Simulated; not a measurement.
# Ca3Li3Pb3, PBE: a self-consistent calculation at fixed positions

Program: an electronic-structure code (development build), plane waves with its own PAW datasets. The cell is strained, with displaced atoms. It was generated, and needn't be a real material.

## Input

Lengths are in Å, energies in eV and positions fractional. Keys for the starting density, mixing and convergence are left out.

```yaml
crystal:
  lattice:
    - [2.618641, 4.310092, -0.073197]
    - [-2.454892, 4.215551, -0.066265]
    - [-0.015445, -0.179383, 10.826053]
  atoms:
    - { symbol: Ca, position: [0.92831, 0.080256, 0.323668] }
    - { symbol: Ca, position: [0.978153, 0.002628, 0.649537] }
    - { symbol: Ca, position: [0.956294, 0.01284, 0.005914] }
    - { symbol: Li, position: [0.648486, 0.678723, 0.226299] }
    - { symbol: Li, position: [0.745945, 0.605648, 0.785892] }
    - { symbol: Li, position: [0.362342, 0.274042, 0.50031] }
    - { symbol: Pb, position: [0.37916, 0.290266, 0.1614] }
    - { symbol: Pb, position: [0.362559, 0.355725, 0.858522] }
    - { symbol: Pb, position: [0.630797, 0.70676, 0.501187] }
kpoints:
  mp_grid: { grid: [4, 4, 2], shift: [0.5, 0.5, 0.0] }
magnetization:
  spin_polarized: false
scf:
  occupations: { method: gaussian, width: 0.039 }
  lower_state_search: "off"
hamiltonian:
  pseudopotentials: { kind: paw }
  xc: pbe
basis:
  ecutwfc: 420
```

## Result

- Free energy: -41786.9416 eV per cell, -4642.9935 eV per atom (its zero depends on the PAW datasets)
- Energy extrapolated to zero smearing: -41786.9396 eV per cell
- Valence electrons: 81
- k-points at the start of the run: 16
- Spin: not polarised

Electrons near each atom are the smooth valence density's integral over a sphere (radii in Å: Ca 1.40, Li 1.40, Pb 1.40). The spheres may overlap, only waves up to 11 Å⁻¹ are summed, and the values aren't ionic charges.

| Atom | Electrons |
|---|---|
| Ca 1 | 8.47 |
| Ca 2 | 8.42 |
| Ca 3 | 8.44 |
| Li 4 | 2.72 |
| Li 5 | 2.64 |
| Li 6 | 2.78 |
| Pb 7 | 12.16 |
| Pb 8 | 12.10 |
| Pb 9 | 12.21 |

Long-wave Fourier components of the smooth valence density, as its integral over the cell times exp(-iG·r), in electrons:

| h k l | d, Å | Re | Im |
|---|---|---|---|
| 0 0 1 | 10.822 | -0.05 | -2.08 |
| 0 0 2 | 5.411 | 2.69 | -0.72 |
| 1 0 0 | 4.431 | -3.41 | 1.21 |
| 0 1 0 | 4.287 | 5.94 | -10.9 |
| 1 1 0 | 4.259 | 5.15 | 9.79 |
| 1 0 -1 | 4.128 | -1.65 | -15.2 |
| 1 0 1 | 4.074 | 1.59 | -11.1 |
| 1 1 -1 | 4.008 | 3.30 | 16.1 |
| 0 1 -1 | 4.006 | 1.87 | -12.0 |
| 0 1 1 | 3.965 | -6.84 | -18.6 |
| 1 1 1 | 3.919 | 0.75 | 18.3 |
| 0 0 3 | 3.607 | -11.4 | 6.17 |
| 1 0 -2 | 3.460 | -0.92 | 6.50 |
| 1 1 -2 | 3.401 | -0.78 | -7.04 |

This state isn't known to be the ground state.
